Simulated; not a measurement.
# CdCu, r2SCAN: a self-consistent calculation at fixed positions

Program: an electronic-structure code (development build), plane waves with its own PAW datasets. The cell is a known structure type with other elements put in, then strained and with its atoms displaced. It was generated, and needn't be a real material.

## Input

Lengths are in Å, energies in eV and positions fractional. Keys for the starting density, mixing and convergence are left out.

```yaml
crystal:
  lattice:
    - [3.343078, -0.001344, -0.00675]
    - [-0.001344, 3.332462, 0.015205]
    - [-0.00675, 0.015205, 3.34563]
  atoms:
    - { symbol: Cd, position: [0.958033, 0.003415, 0.017723] }
    - { symbol: Cu, position: [0.543476, 0.483143, 0.488329] }
kpoints:
  mp_grid: { grid: [5, 5, 5], shift: [0.0, 0.0, 0.0] }
magnetization:
  spin_polarized: false
scf:
  occupations: { method: cold, width: 0.0194 }
  lower_state_search: "off"
hamiltonian:
  pseudopotentials: { kind: paw }
  xc: r2scan
basis:
  ecutwfc: 500
```

## Result

- Free energy: -14899.0143 eV per cell, -7449.5072 eV per atom (its zero depends on the PAW datasets)
- Energy extrapolated to zero smearing: -14899.0143 eV per cell
- Valence electrons: 39
- k-points at the start of the run: 63
- Spin: not polarised

Electrons near each atom are the smooth valence density's integral over a sphere (radii in Å: Cd 1.40, Cu 1.40). The spheres may overlap, only waves up to 11 Å⁻¹ are summed, and the values aren't ionic charges.

| Atom | Electrons |
|---|---|
| Cd 1 | 18.72 |
| Cu 2 | 18.28 |

Long-wave Fourier components of the smooth valence density, as its integral over the cell times exp(-iG·r), in electrons:

| h k l | d, Å | Re | Im |
|---|---|---|---|
| 0 0 1 | 3.345 | -0.92 | -2.73 |
| 1 0 0 | 3.343 | -0.80 | 7.91 |
| 0 1 0 | 3.332 | -0.80 | -1.93 |
| 0 1 1 | 2.372 | 23.6 | 0.82 |
| 1 0 -1 | 2.369 | 22.4 | -0.30 |
| 1 -1 0 | 2.361 | 22.5 | -1.64 |
| 1 0 1 | 2.360 | 23.5 | -0.87 |
| 1 1 0 | 2.359 | 23.4 | 0.51 |
| 0 1 -1 | 2.350 | 23.7 | 1.40 |
| 1 -1 -1 | 1.938 | -1.81 | 8.32 |
| 1 1 1 | 1.931 | -2.28 | 2.20 |
| 1 1 -1 | 1.925 | -2.49 | 5.70 |
| 1 -1 1 | 1.921 | -1.89 | 4.86 |
| 0 0 2 | 1.673 | 16.7 | -0.15 |

This state isn't known to be the ground state.
